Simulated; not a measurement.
# Cd2Rh4Pt8, r2SCAN: a self-consistent calculation at fixed positions

Program: an electronic-structure code (development build), plane waves with its own PAW datasets. The cell is a known structure type with other elements put in, then strained and with its atoms displaced. It was generated, and needn't be a real material.

## Input

Lengths are in Å, energies in eV and positions fractional. Keys for the starting density, mixing and convergence are left out.

```yaml
crystal:
  lattice:
    - [0.058488, 4.836522, 4.650053]
    - [4.931164, -0.044751, 4.753292]
    - [4.880564, 4.889161, 0.005849]
  atoms:
    - { symbol: Cd, position: [0.003645, 0.002553, 0.997383] }
    - { symbol: Cd, position: [0.246757, 0.242281, 0.254216] }
    - { symbol: Rh, position: [0.622208, 0.631681, 0.624748] }
    - { symbol: Rh, position: [0.122849, 0.628638, 0.623578] }
    - { symbol: Rh, position: [0.62471, 0.628409, 0.120593] }
    - { symbol: Rh, position: [0.620275, 0.134245, 0.624928] }
    - { symbol: Pt, position: [0.389895, 0.395831, 0.38712] }
    - { symbol: Pt, position: [0.425107, 0.85658, 0.862205] }
    - { symbol: Pt, position: [0.398646, 0.389169, 0.825145] }
    - { symbol: Pt, position: [0.855716, 0.420969, 0.863358] }
    - { symbol: Pt, position: [0.817534, 0.393522, 0.393428] }
    - { symbol: Pt, position: [0.867077, 0.850502, 0.856835] }
    - { symbol: Pt, position: [0.387357, 0.826539, 0.388691] }
    - { symbol: Pt, position: [0.864702, 0.861901, 0.417939] }
kpoints:
  mp_grid: { grid: [4, 3, 3], shift: [0.5, 0.0, 0.5] }
magnetization:
  spin_polarized: false
scf:
  occupations: { method: fermi_dirac }
  lower_state_search: "off"
hamiltonian:
  pseudopotentials: { kind: paw }
  xc: r2scan
basis:
  ecutwfc: 500
```

## Result

- Free energy: -142463.6963 eV per cell, -10175.9783 eV per atom (its zero depends on the PAW datasets)
- Energy extrapolated to zero smearing: -142463.4643 eV per cell
- Valence electrons: 252
- k-points at the start of the run: 18
- Spin: not polarised

Electrons near each atom are the smooth valence density's integral over a sphere (radii in Å: Cd 1.40, Rh 1.40, Pt 1.40). The spheres may overlap, only waves up to 11 Å⁻¹ are summed, and the values aren't ionic charges.

| Atom | Electrons |
|---|---|
| Cd 1 | 19.63 |
| Cd 2 | 19.56 |
| Rh 3 | 17.83 |
| Rh 4 | 17.97 |
| Rh 5 | 18.01 |
| Rh 6 | 17.85 |
| Pt 7 | 17.74 |
| Pt 8 | 17.81 |
| Pt 9 | 17.77 |
| Pt 10 | 17.73 |
| Pt 11 | 17.83 |
| Pt 12 | 17.78 |
| Pt 13 | 17.81 |
| Pt 14 | 17.72 |

Long-wave Fourier components of the smooth valence density, as its integral over the cell times exp(-iG·r), in electrons:

| h k l | d, Å | Re | Im |
|---|---|---|---|
| 0 1 0 | 5.641 | -16.0 | 17.0 |
| 1 1 1 | 5.570 | -17.8 | -17.7 |
| 0 0 1 | 5.561 | -15.8 | 15.7 |
| 1 0 0 | 5.479 | -16.4 | 15.5 |
| 1 0 1 | 4.884 | -0.82 | 0.44 |
| 0 1 1 | 4.876 | 0.17 | -0.58 |
| 1 1 0 | 4.697 | 2.98 | -1.73 |
| 1 1 2 | 3.454 | 33.1 | -0.73 |
| 1 -1 0 | 3.447 | 33.6 | -3.58 |
| 1 2 1 | 3.422 | 33.6 | 0.46 |
| 0 1 -1 | 3.421 | 32.5 | 1.48 |
| 2 1 1 | 3.352 | 32.9 | -0.50 |
| 1 0 -1 | 3.345 | 32.9 | 1.10 |
| 1 -1 1 | 2.956 | 25.7 | -24.3 |

This state isn't known to be the ground state.
